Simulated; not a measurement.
# Ag, PBE: a self-consistent calculation at fixed positions

Program: an electronic-structure code (development build), plane waves with its own PAW datasets. The cell is a known structure type with other elements put in, at an estimated volume. It was generated, and needn't be a real material.

## Input

Lengths are in Å, energies in eV and positions fractional. Keys for the starting density, mixing and convergence are left out.

```yaml
crystal:
  lattice:
    - [2.725371, 0.0, 0.0]
    - [0.90885, 2.569367, 0.0]
    - [0.90885, 0.642553, 2.487724]
  atoms:
    - { symbol: Ag, position: [0.0, 0.0, 0.0] }
kpoints:
  mp_grid: { grid: [7, 7, 7], shift: [0.0, 0.0, 0.0] }
magnetization:
  spin_polarized: false
scf:
  occupations: { method: gaussian, width: 0.0482 }
  lower_state_search: "off"
hamiltonian:
  pseudopotentials: { kind: paw }
  xc: pbe
basis:
  ecutwfc: 420
```

## Result

- Free energy: -7590.3922 eV per cell, -7590.3922 eV per atom (its zero depends on the PAW datasets)
- Energy extrapolated to zero smearing: -7590.3918 eV per cell
- Valence electrons: 19
- k-points at the start of the run: 44
- Spin: not polarised

Electrons near each atom are the smooth valence density's integral over a sphere (radii in Å: Ag 1.40). The spheres may overlap, only waves up to 11 Å⁻¹ are summed, and the values aren't ionic charges.

| Atom | Electrons |
|---|---|
| Ag 1 | 18.14 |

Long-wave Fourier components of the smooth valence density, as its integral over the cell times exp(-iG·r), in electrons:

| h k l | d, Å | Re | Im |
|---|---|---|---|
| 0 1 0 | 2.488 | 10.8 | 0.00 |
| 1 0 0 | 2.488 | 10.8 | 0.00 |
| 0 0 1 | 2.488 | 10.8 | 0.00 |
| 1 1 1 | 2.031 | 8.54 | 0.00 |
| 0 1 1 | 2.031 | 8.54 | 0.00 |
| 1 0 1 | 2.031 | 8.54 | 0.00 |
| 1 1 0 | 2.031 | 8.54 | 0.00 |
| 1 -1 0 | 1.573 | 5.60 | 0.00 |
| 0 1 -1 | 1.573 | 5.60 | 0.00 |
| 1 0 -1 | 1.573 | 5.60 | 0.00 |
| 1 2 1 | 1.330 | 3.73 | 0.00 |
| 2 1 1 | 1.330 | 3.73 | 0.00 |
| 1 1 2 | 1.330 | 3.73 | 0.00 |
| 1 1 -1 | 1.330 | 3.72 | 0.00 |

This state isn't known to be the ground state.
